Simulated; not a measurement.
# Sr2MoFeO6, a composed functional: a self-consistent calculation at fixed positions

Program: an electronic-structure code (development build), plane waves with its own PAW datasets. The cell is a slab in vacuum. It was generated, and needn't be a real material.

## Input

Lengths are in Å, energies in eV and positions fractional. Keys for the starting density, mixing and convergence are left out.

```yaml
crystal:
  lattice:
    - [5.721293, 0.0, 0.0]
    - [0.232993, 5.747221, 0.0]
    - [0.0, 0.0, 19.19189858]
  atoms:
    - { symbol: Sr, position: [0.896806, 0.394051, 0.44669936] }
    - { symbol: Sr, position: [0.385275, 0.871508, 0.44289521] }
    - { symbol: Mo, position: [0.900634, 0.863485, 0.54854271] }
    - { symbol: Fe, position: [0.378049, 0.352975, 0.55710479] }
    - { symbol: O, position: [0.403329, 0.378958, 0.45738579] }
    - { symbol: O, position: [0.876957, 0.87588, 0.44605419] }
    - { symbol: O, position: [0.650275, 0.637102, 0.55099038] }
    - { symbol: O, position: [0.631554, 0.119544, 0.55427575] }
    - { symbol: O, position: [0.146837, 0.10366, 0.55231085] }
    - { symbol: O, position: [0.112584, 0.602692, 0.54882414] }
kpoints:
  mp_grid: { grid: [3, 3, 1], shift: [0.0, 0.0, 0.0] }
magnetization:
  spin_polarized: false
scf:
  occupations: { method: cold, width: 0.2515 }
  lower_state_search: "off"
hamiltonian:
  pseudopotentials: { kind: paw }
  xc: { exchange: { rpbe: 0.62, rpw86: 0.38 }, correlation: vwn5 }
efield:
  axis: 3
  dipole_correction: true
basis:
  ecutwfc: 420
```

## Result

- Free energy: -20232.3935 eV per cell, -2023.2394 eV per atom (its zero depends on the PAW datasets)
- Energy extrapolated to zero smearing: -20232.4302 eV per cell
- Valence electrons: 86
- k-points at the start of the run: 5
- Spin: not polarised

Electrons near each atom are the smooth valence density's integral over a sphere (radii in Å: Sr 1.40, Mo 1.40, Fe 1.40, O 0.95). The spheres may overlap, only waves up to 11 Å⁻¹ are summed, and the values aren't ionic charges.

| Atom | Electrons |
|---|---|
| Sr 1 | 7.96 |
| Sr 2 | 7.94 |
| Mo 3 | 12.97 |
| Fe 4 | 15.76 |
| O 5 | 5.58 |
| O 6 | 5.65 |
| O 7 | 5.61 |
| O 8 | 5.61 |
| O 9 | 5.63 |
| O 10 | 5.69 |

Long-wave Fourier components of the smooth valence density, as the integral over the cell of the density times exp(-iG·r), in electrons:

| h k l | d, Å | Re | Im |
|---|---|---|---|
| 0 0 1 | 19.192 | -80.3 | 7.24 |
| 0 0 2 | 9.596 | 64.6 | -13.7 |
| 0 0 3 | 6.397 | -42.4 | 18.3 |
| 0 1 0 | 5.747 | -1.59 | -1.59 |
| 1 0 0 | 5.717 | -0.89 | -2.35 |
| 0 1 1 | 5.506 | 3.66 | 0.83 |
| 0 1 -1 | 5.506 | -0.52 | 2.06 |
| 1 0 1 | 5.479 | 2.12 | 1.25 |
| 1 0 -1 | 5.479 | -0.66 | 3.07 |
| 0 1 2 | 4.931 | -5.22 | 0.06 |
| 0 1 -2 | 4.931 | 2.20 | -2.10 |
| 1 0 2 | 4.911 | -2.85 | -0.02 |
| 1 0 -2 | 4.911 | 2.28 | -3.24 |
| 0 0 4 | 4.798 | 17.9 | -20.4 |

This state isn't known to be the ground state. Spin polarisation was switched off, and a magnetic state may lie much lower.
